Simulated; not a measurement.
# Rb2O10Se2C2, r2SCAN: a self-consistent calculation at fixed positions

Program: an electronic-structure code (development build), plane waves with its own PAW datasets. The cell is a known structure type with other elements put in, at an estimated volume. It was generated, and needn't be a real material.

## Input

Lengths are in Å, energies in eV and positions fractional. Keys for the starting density, mixing and convergence are left out.

```yaml
crystal:
  lattice:
    - [2.551287, 4.418959, 0.0]
    - [-2.551287, 4.418959, 0.0]
    - [0.0, 0.0, 10.4244]
  atoms:
    - { symbol: Rb, position: [0.0, 0.0, 0.0] }
    - { symbol: Rb, position: [0.0, 0.0, 0.5] }
    - { symbol: O, position: [0.3333, 0.3334, 0.435] }
    - { symbol: O, position: [0.6666, 0.6667, 0.935] }
    - { symbol: O, position: [0.3333, 0.3334, 0.065] }
    - { symbol: O, position: [0.6667, 0.6667, 0.565] }
    - { symbol: Se, position: [0.3333, 0.3334, 0.25] }
    - { symbol: Se, position: [0.6666, 0.6667, 0.75] }
    - { symbol: O, position: [0.811, 0.811, 0.25] }
    - { symbol: O, position: [0.189, 0.622, 0.75] }
    - { symbol: O, position: [0.378, 0.811, 0.25] }
    - { symbol: O, position: [0.189, 0.189, 0.75] }
    - { symbol: O, position: [0.811, 0.378, 0.25] }
    - { symbol: O, position: [0.622, 0.189, 0.75] }
    - { symbol: C, position: [0.6667, 0.6666, 0.25] }
    - { symbol: C, position: [0.3334, 0.3333, 0.75] }
kpoints:
  mp_grid: { grid: [4, 4, 2], shift: [0.0, 0.0, 0.0] }
magnetization:
  spin_polarized: false
scf:
  occupations: { method: fermi_dirac, width: 0.0327 }
  lower_state_search: "off"
hamiltonian:
  pseudopotentials: { kind: paw }
  xc: r2scan
basis:
  ecutwfc: 500
```

## Result

- Free energy: -23687.7557 eV per cell, -1480.4847 eV per atom (its zero depends on the PAW datasets)
- Energy extrapolated to zero smearing: -23687.7394 eV per cell
- Valence electrons: 118
- k-points at the start of the run: 20
- Spin: not polarised

Electrons near each atom are the smooth valence density's integral over a sphere (radii in Å: Rb 1.40, O 0.95, Se 1.40, C 1.06). The spheres may overlap, only waves up to 11 Å⁻¹ are summed, and the values aren't ionic charges.

| Atom | Electrons |
|---|---|
| Rb 1 | 7.46 |
| Rb 2 | 7.46 |
| O 3 | 5.43 |
| O 4 | 5.43 |
| O 5 | 5.43 |
| O 6 | 5.43 |
| Se 7 | 14.76 |
| Se 8 | 14.76 |
| O 9 | 5.91 |
| O 10 | 5.91 |
| O 11 | 5.91 |
| O 12 | 5.91 |
| O 13 | 5.91 |
| O 14 | 5.91 |
| C 15 | 6.08 |
| C 16 | 6.08 |

Long-wave Fourier components of the smooth valence density, as its integral over the cell times exp(-iG·r), in electrons:

| h k l | d, Å | Re | Im |
|---|---|---|---|
| 0 0 2 | 5.212 | -37.4 | 0.00 |
| 1 1 0 | 4.419 | -13.6 | 0.00 |
| 0 1 0 | 4.419 | -13.6 | 0.01 |
| 1 0 0 | 4.419 | -13.6 | 0.00 |
| 1 1 1 | 4.069 | 12.0 | 0.00 |
| 1 1 -1 | 4.069 | -12.0 | 0.00 |
| 0 1 1 | 4.069 | -12.0 | 0.01 |
| 0 1 -1 | 4.069 | 12.0 | -0.01 |
| 1 0 1 | 4.069 | -12.0 | -0.01 |
| 1 0 -1 | 4.069 | 12.0 | 0.01 |
| 1 1 2 | 3.371 | 16.3 | 0.00 |
| 1 1 -2 | 3.371 | 16.3 | 0.00 |
| 0 1 2 | 3.371 | 16.3 | 0.00 |
| 0 1 -2 | 3.371 | 16.3 | 0.00 |

This state isn't known to be the ground state.
